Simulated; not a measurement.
# Ba2Ti2Y2, PBE: a self-consistent calculation at fixed positions

Program: an electronic-structure code (development build), plane waves with its own PAW datasets. The cell is a known structure type with other elements put in, then strained and with its atoms displaced. It was generated, and needn't be a real material.

## Input

Lengths are in Å, energies in eV and positions fractional. Keys for the starting density, mixing and convergence are left out.

```yaml
crystal:
  lattice:
    - [-0.02494, 4.554024, 0.001413]
    - [4.552356, -0.02494, 0.01337]
    - [2.238517, 2.26188, -8.615176]
  atoms:
    - { symbol: Ba, position: [0.155134, 0.147559, 0.717428] }
    - { symbol: Ba, position: [0.854941, 0.871927, 0.27889] }
    - { symbol: Ti, position: [0.506193, 0.974943, 0.998589] }
    - { symbol: Ti, position: [0.001019, 0.499022, 0.006368] }
    - { symbol: "Y", position: [0.354539, 0.335228, 0.322867] }
    - { symbol: "Y", position: [0.653968, 0.663289, 0.659413] }
kpoints:
  mp_grid: { grid: [4, 4, 2], shift: [0.0, 0.5, 0.5] }
magnetization:
  spin_polarized: false
scf:
  occupations: { method: fermi_dirac, width: 0.0279 }
  lower_state_search: "off"
hamiltonian:
  pseudopotentials: { kind: paw }
  xc: pbe
basis:
  ecutwfc: 420
```

## Result

- Free energy: -24590.8503 eV per cell, -4098.4751 eV per atom (its zero depends on the PAW datasets)
- Energy extrapolated to zero smearing: -24590.8356 eV per cell
- Valence electrons: 66
- k-points at the start of the run: 16
- Spin: not polarised

Electrons near each atom are the smooth valence density's integral over a sphere (radii in Å: Ba 1.40, Ti 1.40, Y 1.40). The spheres may overlap, only waves up to 11 Å⁻¹ are summed, and the values aren't ionic charges.

| Atom | Electrons |
|---|---|
| Ba 1 | 7.56 |
| Ba 2 | 7.59 |
| Ti 3 | 10.56 |
| Ti 4 | 10.56 |
| Y 5 | 8.91 |
| Y 6 | 8.90 |

Long-wave Fourier components of the smooth valence density, as its integral over the cell times exp(-iG·r), in electrons:

| h k l | d, Å | Re | Im |
|---|---|---|---|
| 0 0 1 | 8.623 | 9.42 | -0.94 |
| 0 1 0 | 4.408 | -0.26 | 0.93 |
| 1 0 0 | 4.404 | -1.95 | 0.32 |
| 1 0 1 | 4.402 | 1.74 | -0.49 |
| 0 1 1 | 4.395 | -0.25 | 1.08 |
| 0 0 2 | 4.311 | 0.19 | -1.68 |
| 0 1 -1 | 3.579 | 4.49 | 0.78 |
| 1 0 -1 | 3.571 | 4.16 | 0.00 |
| 1 0 2 | 3.568 | 4.68 | 0.58 |
| 0 1 2 | 3.558 | 4.26 | 3.78 |
| 1 -1 0 | 3.237 | 3.67 | 1.44 |
| 1 1 1 | 3.202 | 3.41 | -0.88 |
| 1 -1 1 | 3.034 | -21.0 | 1.56 |
| 1 -1 -1 | 3.027 | -20.3 | 1.60 |

This state isn't known to be the ground state.
